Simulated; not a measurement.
# O2S6Nd6P2, PBE: a self-consistent calculation at fixed positions

Program: an electronic-structure code (development build), plane waves with its own PAW datasets. The cell is a known structure type with other elements put in, then strained and with its atoms displaced. It was generated, and needn't be a real material.

## Input

Lengths are in Å, energies in eV and positions fractional. Keys for the starting density, mixing and convergence are left out.

```yaml
crystal:
  lattice:
    - [5.075916, 6.113738, -0.024729]
    - [4.83606, -5.916172, 0.292029]
    - [-0.166732, 0.162745, -6.280796]
  atoms:
    - { symbol: O, position: [0.796115, 0.206642, 0.402855] }
    - { symbol: O, position: [0.212016, 0.795261, 0.892421] }
    - { symbol: S, position: [0.617152, 0.386319, 0.717379] }
    - { symbol: S, position: [0.384189, 0.635412, 0.2231] }
    - { symbol: Nd, position: [0.298854, 0.079873, 0.737559] }
    - { symbol: Nd, position: [0.6906, 0.928093, 0.280697] }
    - { symbol: Nd, position: [0.914519, 0.680461, 0.781836] }
    - { symbol: Nd, position: [0.069329, 0.318592, 0.263603] }
    - { symbol: S, position: [0.685886, 0.941502, 0.779193] }
    - { symbol: S, position: [0.331301, 0.050077, 0.282201] }
    - { symbol: S, position: [0.027227, 0.318837, 0.769712] }
    - { symbol: S, position: [0.958712, 0.674078, 0.283986] }
    - { symbol: P, position: [0.796691, 0.205256, 0.674773] }
    - { symbol: P, position: [0.201716, 0.792033, 0.145913] }
    - { symbol: Nd, position: [0.376714, 0.620453, 0.704632] }
    - { symbol: Nd, position: [0.628231, 0.371994, 0.193194] }
kpoints:
  mp_grid: { grid: [3, 3, 3], shift: [0.5, 0.5, 0.0] }
magnetization:
  spin_polarized: false
scf:
  occupations: { method: fermi_dirac }
  lower_state_search: "off"
hamiltonian:
  pseudopotentials: { kind: paw }
  xc: pbe
basis:
  ecutwfc: 420
```

## Result

- Free energy: -52048.8086 eV per cell, -3253.0505 eV per atom (its zero depends on the PAW datasets)
- Energy extrapolated to zero smearing: -52046.9293 eV per cell
- Valence electrons: 142
- k-points at the start of the run: 14
- Spin: not polarised

Electrons near each atom are the smooth valence density's integral over a sphere (radii in Å: O 0.95, S 1.32, Nd 1.40, P 1.39). The spheres may overlap, only waves up to 11 Å⁻¹ are summed, and the values aren't ionic charges.

| Atom | Electrons |
|---|---|
| O 1 | 5.83 |
| O 2 | 5.89 |
| S 3 | 5.48 |
| S 4 | 5.47 |
| Nd 5 | 11.54 |
| Nd 6 | 11.59 |
| Nd 7 | 11.55 |
| Nd 8 | 11.54 |
| S 9 | 5.38 |
| S 10 | 5.42 |
| S 11 | 5.61 |
| S 12 | 5.39 |
| P 13 | 5.85 |
| P 14 | 6.04 |
| Nd 15 | 11.58 |
| Nd 16 | 11.53 |

Long-wave Fourier components of the smooth valence density, as its integral over the cell times exp(-iG·r), in electrons:

| h k l | d, Å | Re | Im |
|---|---|---|---|
| 1 0 0 | 7.799 | -0.54 | 1.83 |
| 0 1 0 | 7.484 | -2.67 | -0.29 |
| 0 0 1 | 6.267 | -1.38 | 0.93 |
| 1 -1 0 | 6.005 | -14.5 | 0.52 |
| 0 1 -1 | 4.993 | 9.35 | 10.3 |
| 1 1 0 | 4.947 | 3.62 | -1.91 |
| 1 0 -1 | 4.906 | -11.0 | -6.63 |
| 1 0 1 | 4.865 | 13.5 | -6.35 |
| 0 1 1 | 4.636 | -14.9 | 8.71 |
| 1 -1 1 | 4.457 | 11.4 | -8.08 |
| 1 -1 -1 | 4.224 | -12.1 | -14.1 |
| 1 1 -1 | 3.992 | 0.26 | -0.08 |
| 2 0 0 | 3.900 | -13.9 | 1.65 |
| 1 1 1 | 3.783 | 3.46 | 1.40 |

This state isn't known to be the ground state.
